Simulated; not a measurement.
# Ga4Ce4Sn4, a composed functional +U: a self-consistent calculation at fixed positions

Program: an electronic-structure code (development build), plane waves with its own PAW datasets. The cell is a known structure type with other elements put in, at an estimated volume. It was generated, and needn't be a real material.

## Input

Lengths are in Å, energies in eV and positions fractional. Keys for the starting density, mixing and convergence are left out.

```yaml
crystal:
  lattice:
    - [7.712583, 0.0, 0.0]
    - [0.0, 4.707721, 0.0]
    - [0.0, 0.0, 7.751541]
  atoms:
    - { symbol: Ga, position: [0.8139, 0.25, 0.6097] }
    - { symbol: Ga, position: [0.6861, 0.75, 0.1097] }
    - { symbol: Ga, position: [0.3139, 0.25, 0.8903] }
    - { symbol: Ga, position: [0.1861, 0.75, 0.3903] }
    - { symbol: Ce, position: [0.0115, 0.25, 0.1922] }
    - { symbol: Ce, position: [0.4885, 0.75, 0.6922] }
    - { symbol: Ce, position: [0.5115, 0.25, 0.3078] }
    - { symbol: Ce, position: [0.9885, 0.75, 0.8078] }
    - { symbol: Sn, position: [0.1959, 0.25, 0.5691] }
    - { symbol: Sn, position: [0.3041, 0.75, 0.0691] }
    - { symbol: Sn, position: [0.6959, 0.25, 0.9309] }
    - { symbol: Sn, position: [0.8041, 0.75, 0.4309] }
kpoints:
  mp_grid: { grid: [3, 4, 3], shift: [0.5, 0.5, 0.0] }
magnetization:
  spin_polarized: false
scf:
  occupations: { method: cold, width: 0.014 }
hamiltonian:
  pseudopotentials: { kind: paw }
  xc:
    exchange: { pbe: { weight: 1.0, kappa: 1.108, mu: 0.1539 } }
    correlation: pbesol
  hubbard:
    projectors: all-electron-ortho-atomic
    sites: [{ species: Ce, l: f, u_eff: 5.46 }]
basis:
  ecutwfc: 420
```

## Result

- Free energy: -65034.8038 eV per cell, -5419.5670 eV per atom (its zero depends on the PAW datasets)
- Energy extrapolated to zero smearing: -65034.8041 eV per cell
- Valence electrons: 156
- k-points at the start of the run: 18 (the crystal's symmetry wasn't imposed)
- Spin: not polarised

Electrons near each atom are the smooth valence density's integral over a sphere (radii in Å: Ga 1.40, Ce 1.40, Sn 1.40). The spheres may overlap, only waves up to 11 Å⁻¹ are summed, and the values aren't ionic charges.

| Atom | Electrons |
|---|---|
| Ga 1 | 12.13 |
| Ga 2 | 12.13 |
| Ga 3 | 12.13 |
| Ga 4 | 12.13 |
| Ce 5 | 9.34 |
| Ce 6 | 9.34 |
| Ce 7 | 9.34 |
| Ce 8 | 9.34 |
| Sn 9 | 12.45 |
| Sn 10 | 12.45 |
| Sn 11 | 12.45 |
| Sn 12 | 12.45 |

Eigenvalues of the Hubbard occupation matrices (for one spin):

- Ce 5 4f: 0.00 0.01 0.01 0.01 0.01 0.01 0.42
- Ce 6 4f: 0.00 0.01 0.01 0.01 0.01 0.01 0.42
- Ce 7 4f: 0.00 0.01 0.01 0.01 0.01 0.01 0.42
- Ce 8 4f: 0.00 0.01 0.01 0.01 0.01 0.01 0.42

Long-wave Fourier components of the smooth valence density, as its integral over the cell times exp(-iG·r), in electrons:

| h k l | d, Å | Re | Im |
|---|---|---|---|
| 1 0 1 | 5.467 | -15.4 | 0.00 |
| 1 0 -1 | 5.467 | -15.4 | 0.00 |
| 0 1 1 | 4.024 | 18.3 | 0.00 |
| 0 1 -1 | 4.024 | -18.3 | 0.00 |
| 0 0 2 | 3.876 | 14.0 | 0.00 |
| 2 0 0 | 3.856 | -33.6 | 0.00 |
| 1 1 1 | 3.567 | 3.25 | 0.00 |
| 1 1 -1 | 3.567 | 3.25 | 0.00 |
| 1 -1 1 | 3.567 | -3.25 | 0.00 |
| 1 -1 -1 | 3.567 | -3.25 | 0.00 |
| 1 0 2 | 3.463 | 7.94 | 0.00 |
| 1 0 -2 | 3.463 | -7.94 | 0.00 |
| 2 0 1 | 3.453 | -11.3 | 0.00 |
| 2 0 -1 | 3.453 | 11.3 | 0.00 |

This state isn't known to be the ground state.
